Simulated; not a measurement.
# FeSc3P4, a composed functional +U: a self-consistent calculation at fixed positions

Program: an electronic-structure code (development build), plane waves with its own PAW datasets. The cell is a known structure type with other elements put in, at an estimated volume. It was generated, and needn't be a real material.

## Input

Lengths are in Å, energies in eV and positions fractional. Keys for the starting density, mixing and convergence are left out.

```yaml
crystal:
  lattice:
    - [0.0, 4.962531, 0.0]
    - [3.815388, 0.0, 0.0]
    - [1.907694, 2.481265, -6.849499]
  atoms:
    - { symbol: Fe, position: [0.0, 0.5, 0.0] }
    - { symbol: Sc, position: [0.5, 0.0, 0.0] }
    - { symbol: Sc, position: [0.81111, 0.81111, 0.37778] }
    - { symbol: Sc, position: [0.18889, 0.18889, 0.62222] }
    - { symbol: P, position: [0.4598, 0.6252, 0.7496] }
    - { symbol: P, position: [0.7906, 0.6252, 0.7496] }
    - { symbol: P, position: [0.5402, 0.3748, 0.2504] }
    - { symbol: P, position: [0.2094, 0.3748, 0.2504] }
kpoints:
  mp_grid: { grid: [4, 5, 3], shift: [0.0, 0.0, 0.0] }
magnetization:
  spin_polarized: false
scf:
  occupations: { method: fermi_dirac }
  lower_state_search: "off"
hamiltonian:
  pseudopotentials: { kind: paw }
  xc: { exchange: { rpw86: 0.13, slater: 0.87 }, correlation: pbe }
  hubbard:
    projectors: all-electron-ortho-atomic
    sites: [{ species: Sc, l: d, u_eff: 4.81 }]
basis:
  ecutwfc: 420
```

## Result

- Free energy: -13504.6144 eV per cell, -1688.0768 eV per atom (its zero depends on the PAW datasets)
- Energy extrapolated to zero smearing: -13504.5055 eV per cell
- Valence electrons: 69
- k-points at the start of the run: 31
- Spin: not polarised

Electrons near each atom are the smooth valence density's integral over a sphere (radii in Å: Fe 1.40, Sc 1.40, P 1.39). The spheres may overlap, only waves up to 11 Å⁻¹ are summed, and the values aren't ionic charges.

| Atom | Electrons |
|---|---|
| Fe 1 | 15.85 |
| Sc 2 | 9.63 |
| Sc 3 | 9.57 |
| Sc 4 | 9.57 |
| P 5 | 5.75 |
| P 6 | 5.75 |
| P 7 | 5.75 |
| P 8 | 5.75 |

Eigenvalues of the Hubbard occupation matrices (for one spin):

- Sc 2 3d: 0.13 0.16 0.17 0.22 0.23
- Sc 3 3d: 0.12 0.16 0.20 0.20 0.23
- Sc 4 3d: 0.12 0.16 0.20 0.20 0.23

Long-wave Fourier components of the smooth valence density, as its integral over the cell times exp(-iG·r), in electrons:

| h k l | d, Å | Re | Im |
|---|---|---|---|
| 0 0 1 | 6.849 | 10.7 | 0.00 |
| 1 0 0 | 4.666 | 7.04 | 0.00 |
| 1 0 1 | 4.666 | 7.04 | 0.00 |
| 0 1 0 | 3.675 | -7.13 | 0.00 |
| 0 1 1 | 3.675 | -7.13 | 0.00 |
| 0 0 2 | 3.425 | 10.4 | 0.00 |
| 1 0 2 | 3.360 | -3.72 | 0.00 |
| 1 0 -1 | 3.360 | -3.72 | 0.00 |
| 1 -1 0 | 3.025 | -1.31 | 0.00 |
| 1 1 1 | 3.025 | -1.31 | 0.00 |
| 0 1 2 | 2.928 | -11.4 | 0.00 |
| 0 1 -1 | 2.928 | -11.4 | 0.00 |
| 1 1 0 | 2.767 | -25.0 | 0.00 |
| 1 1 2 | 2.767 | -25.0 | 0.00 |

This state isn't known to be the ground state.
